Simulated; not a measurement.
# FeSnAg2S4, HSE06: a self-consistent calculation at fixed positions

Program: an electronic-structure code (development build), plane waves with its own PAW datasets. The cell is strained, with displaced atoms. It was generated, and needn't be a real material.

## Input

Lengths are in Å, energies in eV and positions fractional. Keys for the starting density, mixing and convergence are left out.

```yaml
crystal:
  lattice:
    - [-0.007968, 5.67926, 0.03121]
    - [5.702123, -0.007968, 0.024551]
    - [2.823638, 2.80585, -5.337306]
  atoms:
    - { symbol: Fe, position: [0.942481, 0.013118, 0.023402] }
    - { symbol: Sn, position: [0.516146, 0.478379, 0.009988] }
    - { symbol: Ag, position: [0.22809, 0.768054, 0.517949] }
    - { symbol: Ag, position: [0.817361, 0.291218, 0.437729] }
    - { symbol: S, position: [0.312245, 0.367541, 0.784518] }
    - { symbol: S, position: [0.550738, 0.060457, 0.267361] }
    - { symbol: S, position: [0.865449, 0.934518, 0.756282] }
    - { symbol: S, position: [0.151267, 0.616295, 0.273362] }
kpoints:
  mp_grid: { grid: [2, 2, 2], shift: [0, 0, 0] }
magnetization:
  spin_polarized: false
scf:
  occupations: { method: fermi_dirac }
hamiltonian:
  pseudopotentials: { kind: paw }
  xc: hse06
basis:
  ecutwfc: 420
```

## Result

The hybrid ran on the mesh above. Its free energy and density were then corrected to a 4×4×4 mesh, by adding the change that a PBE run showed between the two meshes.

- Free energy: -29302.6732 eV per cell, -3662.8342 eV per atom (its zero depends on the PAW datasets)
- Valence electrons: 92
- k-points at the start of the run: 8
- Spin: not polarised

Electrons near each atom are the smooth valence density's integral over a sphere (radii in Å: Fe 1.40, Sn 1.40, Ag 1.40, S 1.32). The spheres may overlap, only waves up to 11 Å⁻¹ are summed, and the values aren't ionic charges.

| Atom | Electrons |
|---|---|
| Fe 1 | 15.53 |
| Sn 2 | 12.23 |
| Ag 3 | 18.69 |
| Ag 4 | 18.26 |
| S 5 | 5.38 |
| S 6 | 5.94 |
| S 7 | 5.46 |
| S 8 | 5.61 |

Long-wave Fourier components of the smooth valence density, as its integral over the cell times exp(-iG·r), in electrons:

| h k l | d, Å | Re | Im |
|---|---|---|---|
| 0 0 1 | 5.365 | -6.30 | -7.21 |
| 0 1 0 | 5.053 | 2.51 | -2.51 |
| 1 0 0 | 5.042 | 10.5 | 1.61 |
| 0 1 1 | 5.017 | -0.87 | -4.19 |
| 1 0 1 | 4.997 | 0.10 | 7.32 |
| 1 -1 0 | 4.029 | -8.56 | 5.58 |
| 1 1 1 | 4.018 | -7.32 | 9.20 |
| 1 1 0 | 3.238 | 41.3 | 5.96 |
| 1 -1 -1 | 3.225 | 45.0 | -8.18 |
| 1 -1 1 | 3.219 | 45.0 | 17.2 |
| 1 1 2 | 3.195 | 45.8 | -12.9 |
| 0 1 -1 | 3.042 | 9.33 | -4.33 |
| 1 0 -1 | 3.042 | -9.71 | 7.54 |
| 0 1 2 | 3.018 | 12.2 | -3.92 |

This state isn't known to be the ground state.
